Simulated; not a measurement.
# RhSi, RPBE: a self-consistent calculation at fixed positions

Program: an electronic-structure code (development build), plane waves with its own PAW datasets. The cell is a known structure type with other elements put in, at an estimated volume. It was generated, and needn't be a real material.

## Input

Lengths are in Å, energies in eV and positions fractional. Keys for the starting density, mixing and convergence are left out.

```yaml
crystal:
  lattice:
    - [3.048387, 0.0, 0.0]
    - [0.0, 3.048387, 0.0]
    - [0.0, 0.0, 3.048387]
  atoms:
    - { symbol: Rh, position: [0.0, 0.0, 0.0] }
    - { symbol: Si, position: [0.5, 0.5, 0.5] }
kpoints:
  mp_grid: { grid: [6, 6, 6], shift: [0.5, 0.5, 0.5] }
magnetization:
  spin_polarized: false
scf:
  occupations: { method: fermi_dirac }
  lower_state_search: "off"
hamiltonian:
  pseudopotentials: { kind: paw }
  xc: rpbe
basis:
  ecutwfc: 420
```

## Result

- Free energy: -7050.2780 eV per cell, -3525.1390 eV per atom (its zero depends on the PAW datasets)
- Energy extrapolated to zero smearing: -7050.2511 eV per cell
- Valence electrons: 21
- k-points at the start of the run: 10
- Spin: not polarised

Electrons near each atom are the smooth valence density's integral over a sphere (radii in Å: Rh 1.40, Si 1.40). The spheres may overlap, only waves up to 11 Å⁻¹ are summed, and the values aren't ionic charges.

| Atom | Electrons |
|---|---|
| Rh 1 | 16.38 |
| Si 2 | 3.42 |

Long-wave Fourier components of the smooth valence density, as its integral over the cell times exp(-iG·r), in electrons:

| h k l | d, Å | Re | Im |
|---|---|---|---|
| 0 0 1 | 3.048 | 9.79 | 0.00 |
| 0 1 0 | 3.048 | 9.79 | 0.00 |
| 1 0 0 | 3.048 | 9.79 | 0.00 |
| 0 1 1 | 2.155 | 7.56 | 0.00 |
| 0 1 -1 | 2.155 | 7.56 | 0.00 |
| 1 0 1 | 2.155 | 7.56 | 0.00 |
| 1 0 -1 | 2.155 | 7.56 | 0.00 |
| 1 1 0 | 2.155 | 7.56 | 0.00 |
| 1 -1 0 | 2.155 | 7.56 | 0.00 |
| 1 1 1 | 1.760 | 5.48 | 0.00 |
| 1 1 -1 | 1.760 | 5.48 | 0.00 |
| 1 -1 1 | 1.760 | 5.48 | 0.00 |
| 1 -1 -1 | 1.760 | 5.48 | 0.00 |
| 0 0 2 | 1.524 | 3.75 | 0.00 |

This state isn't known to be the ground state.
